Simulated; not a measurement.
# Au2Se8Cu2, LDA with spin-orbit coupling: a self-consistent calculation at fixed positions

Program: an electronic-structure code (development build), plane waves with its own PAW datasets. The cell is strained, with displaced atoms. It was generated, and needn't be a real material.

## Input

Lengths are in Å, energies in eV and positions fractional. Keys for the starting density, mixing and convergence are left out.

```yaml
crystal:
  lattice:
    - [4.195473, 0.055272, -0.036679]
    - [0.095324, 7.34922, -0.03792]
    - [-0.525771, -0.047192, 8.060176]
  atoms:
    - { symbol: Au, position: [0.505375, 0.995778, 0.998675] }
    - { symbol: Au, position: [0.514324, 0.500496, 0.007917] }
    - { symbol: Se, position: [0.069723, 0.248704, 0.64274] }
    - { symbol: Se, position: [0.945883, 0.745469, 0.357098] }
    - { symbol: Se, position: [0.417725, 0.008847, 0.692179] }
    - { symbol: Se, position: [0.577617, 0.504612, 0.295901] }
    - { symbol: Se, position: [0.581163, 0.995427, 0.300011] }
    - { symbol: Se, position: [0.42219, 0.494847, 0.695099] }
    - { symbol: Cu, position: [0.978758, 0.242875, 0.335513] }
    - { symbol: Cu, position: [0.022178, 0.755659, 0.660458] }
    - { symbol: Se, position: [0.158698, 0.253349, 0.056137] }
    - { symbol: Se, position: [0.837292, 0.750522, 0.950714] }
kpoints:
  mp_grid: { grid: [4, 3, 3], shift: [0.0, 0.0, 0.5] }
magnetization:
  noncollinear: true
  spin_orbit: true
scf:
  occupations: { method: fermi_dirac }
hamiltonian:
  pseudopotentials: { kind: paw_fr }
  xc: lda
basis:
  ecutwfc: 420
```

## Result

- Free energy: -81981.7666 eV per cell, -6831.8139 eV per atom (its zero depends on the PAW datasets)
- Energy extrapolated to zero smearing: -81981.7557 eV per cell
- Valence electrons: 204
- k-points at the start of the run: 19
- Spin: spinor wavefunctions, with every site's spin moment under 0.01 μB

Electrons near each atom are the smooth valence density's integral over a sphere (radii in Å: Au 1.40, Se 1.40, Cu 1.40). The spheres may overlap, only waves up to 11 Å⁻¹ are summed, and the values aren't ionic charges.

| Atom | Electrons |
|---|---|
| Au 1 | 18.17 |
| Au 2 | 18.15 |
| Se 3 | 15.10 |
| Se 4 | 15.04 |
| Se 5 | 15.15 |
| Se 6 | 15.17 |
| Se 7 | 15.10 |
| Se 8 | 15.04 |
| Cu 9 | 18.55 |
| Cu 10 | 18.52 |
| Se 11 | 15.18 |
| Se 12 | 15.30 |

Long-wave Fourier components of the smooth valence density, as its integral over the cell times exp(-iG·r), in electrons:

| h k l | d, Å | Re | Im |
|---|---|---|---|
| 0 0 1 | 8.055 | 6.58 | -2.09 |
| 0 1 0 | 7.347 | 0.86 | 0.08 |
| 0 1 -1 | 5.455 | 13.6 | -0.79 |
| 0 1 1 | 5.402 | -16.3 | 1.80 |
| 1 0 0 | 4.183 | -4.16 | 0.63 |
| 0 0 2 | 4.027 | -11.9 | -4.53 |
| 1 0 -1 | 3.829 | -58.6 | 3.39 |
| 1 1 0 | 3.676 | -25.0 | -0.60 |
| 0 2 0 | 3.674 | -4.62 | -0.52 |
| 1 0 1 | 3.606 | -5.02 | 3.36 |
| 1 -1 0 | 3.596 | 27.0 | -0.80 |
| 0 1 -2 | 3.546 | 11.1 | 0.35 |
| 0 1 2 | 3.517 | -11.0 | 3.53 |
| 1 1 -1 | 3.436 | -1.42 | -0.60 |

This state isn't known to be the ground state.
